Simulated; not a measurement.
# Mg6Cs2Te, r2SCAN: a self-consistent calculation at fixed positions

Program: an electronic-structure code (development build), plane waves with its own PAW datasets. The cell is a known structure type with other elements put in, at an estimated volume. It was generated, and needn't be a real material.

## Input

Lengths are in Å, energies in eV and positions fractional. Keys for the starting density, mixing and convergence are left out.

```yaml
crystal:
  lattice:
    - [0.0, 4.837, 4.837]
    - [4.837, 0.0, 4.837]
    - [4.837, 4.837, 0.0]
  atoms:
    - { symbol: Mg, position: [0.75, 0.25, 0.25] }
    - { symbol: Mg, position: [0.25, 0.75, 0.25] }
    - { symbol: Mg, position: [0.25, 0.75, 0.75] }
    - { symbol: Mg, position: [0.75, 0.25, 0.75] }
    - { symbol: Mg, position: [0.25, 0.25, 0.75] }
    - { symbol: Mg, position: [0.75, 0.75, 0.25] }
    - { symbol: Cs, position: [0.25, 0.25, 0.25] }
    - { symbol: Cs, position: [0.75, 0.75, 0.75] }
    - { symbol: Te, position: [0.0, 0.0, 0.0] }
kpoints:
  mp_grid: { grid: [3, 3, 3], shift: [0.0, 0.0, 0.0] }
magnetization:
  spin_polarized: false
scf:
  occupations: { method: fermi_dirac }
  lower_state_search: "off"
hamiltonian:
  pseudopotentials: { kind: paw }
  xc: r2scan
basis:
  ecutwfc: 500
```

## Result

- Free energy: -29915.8732 eV per cell, -3323.9859 eV per atom (its zero depends on the PAW datasets)
- Energy extrapolated to zero smearing: -29915.7597 eV per cell
- Valence electrons: 94
- k-points at the start of the run: 4
- Spin: not polarised

Electrons near each atom are the smooth valence density's integral over a sphere (radii in Å: Mg 1.40, Cs 1.40, Te 1.40). The spheres may overlap, only waves up to 11 Å⁻¹ are summed, and the values aren't ionic charges.

| Atom | Electrons |
|---|---|
| Mg 1 | 9.04 |
| Mg 2 | 9.04 |
| Mg 3 | 9.04 |
| Mg 4 | 9.04 |
| Mg 5 | 9.04 |
| Mg 6 | 9.04 |
| Cs 7 | 6.77 |
| Cs 8 | 6.77 |
| Te 9 | 14.75 |

Long-wave Fourier components of the smooth valence density, as its integral over the cell times exp(-iG·r), in electrons:

| h k l | d, Å | Re | Im |
|---|---|---|---|
| 0 0 1 | 5.585 | 13.2 | 0.00 |
| 0 1 0 | 5.585 | 13.2 | 0.00 |
| 1 0 0 | 5.585 | 13.2 | 0.00 |
| 1 1 1 | 5.585 | 13.2 | 0.00 |
| 0 1 1 | 4.837 | 18.2 | 0.00 |
| 1 0 1 | 4.837 | 18.2 | 0.00 |
| 1 1 0 | 4.837 | 18.2 | 0.00 |
| 0 1 -1 | 3.420 | 3.01 | 0.00 |
| 1 0 -1 | 3.420 | 3.01 | 0.00 |
| 1 1 2 | 3.420 | 3.01 | 0.00 |
| 1 2 1 | 3.420 | 3.01 | 0.00 |
| 1 -1 0 | 3.420 | 3.01 | 0.00 |
| 2 1 1 | 3.420 | 3.01 | 0.00 |
| 0 1 2 | 2.917 | 9.27 | 0.00 |

This state isn't known to be the ground state.
